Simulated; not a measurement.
# ZrAs, PBE: a self-consistent calculation at fixed positions

Program: an electronic-structure code (development build), plane waves with its own PAW datasets. The cell is a known structure type with other elements put in, then strained and with its atoms displaced. It was generated, and needn't be a real material.

## Input

Lengths are in Å, energies in eV and positions fractional. Keys for the starting density, mixing and convergence are left out.

```yaml
crystal:
  lattice:
    - [-0.048075, 2.685129, 2.638549]
    - [2.693994, -0.072134, 2.662608]
    - [2.663812, 2.679007, -0.041952]
  atoms:
    - { symbol: Zr, position: [0.02217, 0.998822, 0.973606] }
    - { symbol: As, position: [0.508844, 0.47313, 0.547924] }
kpoints:
  mp_grid: { grid: [6, 6, 6], shift: [0.5, 0.5, 0.5] }
magnetization:
  spin_polarized: false
scf:
  occupations: { method: methfessel_paxton, width: 0.0582 }
  lower_state_search: "off"
hamiltonian:
  pseudopotentials: { kind: paw }
  xc: pbe
basis:
  ecutwfc: 420
```

## Result

- Free energy: -9041.9005 eV per cell, -4520.9502 eV per atom (its zero depends on the PAW datasets)
- Energy extrapolated to zero smearing: -9041.9004 eV per cell
- Valence electrons: 27
- k-points at the start of the run: 108
- Spin: not polarised

Electrons near each atom are the smooth valence density's integral over a sphere (radii in Å: Zr 1.40, As 1.40). The spheres may overlap, only waves up to 11 Å⁻¹ are summed, and the values aren't ionic charges.

| Atom | Electrons |
|---|---|
| Zr 1 | 10.15 |
| As 2 | 14.52 |

Long-wave Fourier components of the smooth valence density, as its integral over the cell times exp(-iG·r), in electrons:

| h k l | d, Å | Re | Im |
|---|---|---|---|
| 0 1 0 | 3.163 | -4.05 | -1.73 |
| 1 0 0 | 3.125 | -4.25 | -0.29 |
| 0 0 1 | 3.117 | -3.82 | 4.14 |
| 1 1 1 | 3.052 | -4.03 | 2.13 |
| 1 0 1 | 2.717 | 14.0 | -3.14 |
| 0 1 1 | 2.702 | 14.4 | -0.34 |
| 1 1 0 | 2.671 | 14.2 | 0.38 |
| 1 -1 0 | 1.944 | 9.68 | -1.98 |
| 0 1 -1 | 1.929 | 9.00 | 2.68 |
| 1 0 -1 | 1.906 | 9.30 | 0.82 |
| 1 2 1 | 1.893 | 9.52 | -0.01 |
| 1 1 2 | 1.889 | 8.68 | -2.63 |
| 2 1 1 | 1.882 | 9.23 | -1.90 |
| 1 -1 1 | 1.658 | -2.93 | 2.90 |

This state isn't known to be the ground state.
